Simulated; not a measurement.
# O4Pt2Pd, r2SCAN: a self-consistent calculation at fixed positions

Program: an electronic-structure code (development build), plane waves with its own PAW datasets. The cell is a crystal's, with a point defect. It was generated, and needn't be a real material.

## Input

Lengths are in Å, energies in eV and positions fractional. Keys for the starting density, mixing and convergence are left out.

```yaml
crystal:
  lattice:
    - [3.382982, -0.044241, 0.025059]
    - [-1.729805, 2.880763, -0.023293]
    - [0.067255, -0.033357, 9.363639]
  atoms:
    - { symbol: O, position: [0.317104, 0.6874, 0.367172] }
    - { symbol: O, position: [0.63873, 0.298863, 0.869875] }
    - { symbol: O, position: [0.992547, 0.994484, 0.636355] }
    - { symbol: O, position: [0.976602, 0.991597, 0.121851] }
    - { symbol: Pt, position: [0.331837, 0.66932, 0.990777] }
    - { symbol: Pt, position: [0.690121, 0.330136, 0.49658] }
    - { symbol: Pd, position: [0.712612, 0.359235, 0.208986] }
kpoints:
  mp_grid: { grid: [6, 6, 2], shift: [0.5, 0.5, 0.0] }
magnetization:
  spin_polarized: false
scf:
  occupations: { method: fermi_dirac }
  lower_state_search: "off"
hamiltonian:
  pseudopotentials: { kind: paw }
  xc: r2scan
basis:
  ecutwfc: 500
```

## Result

- Free energy: -34320.7954 eV per cell, -4902.9708 eV per atom (its zero depends on the PAW datasets)
- Energy extrapolated to zero smearing: -34320.7245 eV per cell
- Valence electrons: 78
- k-points at the start of the run: 36
- Spin: not polarised

Electrons near each atom are the smooth valence density's integral over a sphere (radii in Å: O 0.95, Pt 1.40, Pd 1.40). The spheres may overlap, only waves up to 11 Å⁻¹ are summed, and the values aren't ionic charges.

| Atom | Electrons |
|---|---|
| O 1 | 5.53 |
| O 2 | 5.42 |
| O 3 | 5.34 |
| O 4 | 5.68 |
| Pt 5 | 16.78 |
| Pt 6 | 16.61 |
| Pd 7 | 17.52 |

Long-wave Fourier components of the smooth valence density, as its integral over the cell times exp(-iG·r), in electrons:

| h k l | d, Å | Re | Im |
|---|---|---|---|
| 0 0 1 | 9.363 | 4.77 | -15.5 |
| 0 0 2 | 4.681 | 14.0 | -4.99 |
| 0 0 3 | 3.121 | -7.52 | 8.82 |
| 1 -1 0 | 2.945 | -15.9 | -8.30 |
| 1 0 0 | 2.877 | -7.55 | 11.7 |
| 0 1 0 | 2.858 | -11.5 | -8.42 |
| 1 -1 1 | 2.822 | -4.07 | 17.1 |
| 1 -1 -1 | 2.796 | 4.21 | 2.81 |
| 1 0 1 | 2.757 | 3.78 | -8.34 |
| 1 0 -1 | 2.744 | -8.32 | -11.9 |
| 0 1 -1 | 2.739 | 1.79 | 2.98 |
| 0 1 1 | 2.728 | -4.34 | 16.8 |
| 1 -1 2 | 2.511 | -8.69 | -2.39 |
| 1 -1 -2 | 2.475 | -1.44 | 17.2 |

This state isn't known to be the ground state.
